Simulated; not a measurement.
# K2S2Br2, r2SCAN: a self-consistent calculation at fixed positions

Program: an electronic-structure code (development build), plane waves with its own PAW datasets. The cell is a known structure type with other elements put in, then strained and with its atoms displaced. It was generated, and needn't be a real material.

## Input

Lengths are in Å, energies in eV and positions fractional. Keys for the starting density, mixing and convergence are left out.

```yaml
crystal:
  lattice:
    - [3.150049, 3.293909, -0.072357]
    - [3.181466, -3.324758, 0.043328]
    - [1.865712, 0.124725, -7.91858]
  atoms:
    - { symbol: K, position: [0.282154, 0.308677, 0.791929] }
    - { symbol: K, position: [0.689848, 0.711407, 0.211021] }
    - { symbol: S, position: [0.8521, 0.846653, 0.606008] }
    - { symbol: S, position: [0.119557, 0.136231, 0.393187] }
    - { symbol: Br, position: [0.264996, 0.735497, 0.996167] }
    - { symbol: Br, position: [0.760512, 0.231472, 0.005771] }
kpoints:
  mp_grid: { grid: [4, 4, 3], shift: [0.0, 0.5, 0.5] }
magnetization:
  spin_polarized: false
scf:
  occupations: { method: gaussian, width: 0.1337 }
  lower_state_search: "off"
hamiltonian:
  pseudopotentials: { kind: paw }
  xc: r2scan
basis:
  ecutwfc: 500
```

## Result

- Free energy: -10485.5169 eV per cell, -1747.5862 eV per atom (its zero depends on the PAW datasets)
- Energy extrapolated to zero smearing: -10485.4639 eV per cell
- Valence electrons: 44
- k-points at the start of the run: 24
- Spin: not polarised

Electrons near each atom are the smooth valence density's integral over a sphere (radii in Å: K 1.40, S 1.32, Br 1.40). The spheres may overlap, only waves up to 11 Å⁻¹ are summed, and the values aren't ionic charges.

| Atom | Electrons |
|---|---|
| K 1 | 7.99 |
| K 2 | 7.97 |
| S 3 | 5.10 |
| S 4 | 5.10 |
| Br 5 | 6.16 |
| Br 6 | 6.17 |

Long-wave Fourier components of the smooth valence density, as its integral over the cell times exp(-iG·r), in electrons:

| h k l | d, Å | Re | Im |
|---|---|---|---|
| 0 0 1 | 7.906 | 8.16 | -0.14 |
| 0 1 0 | 4.546 | 1.26 | 0.55 |
| 1 0 0 | 4.468 | 1.59 | 0.17 |
| 1 0 1 | 4.258 | 3.49 | 0.15 |
| 0 1 1 | 4.223 | 3.15 | -1.23 |
| 0 0 2 | 3.953 | -0.55 | 0.10 |
| 0 1 -1 | 3.709 | -11.5 | 0.69 |
| 1 0 -1 | 3.603 | -12.4 | -1.15 |
| 1 -1 0 | 3.308 | 9.97 | 3.09 |
| 1 0 2 | 3.293 | 13.2 | 1.01 |
| 0 1 2 | 3.231 | 12.6 | -0.37 |
| 1 1 1 | 3.126 | -4.05 | -0.38 |
| 1 -1 1 | 3.090 | -7.40 | 1.35 |
| 1 1 0 | 3.078 | -3.37 | -0.21 |

This state isn't known to be the ground state.
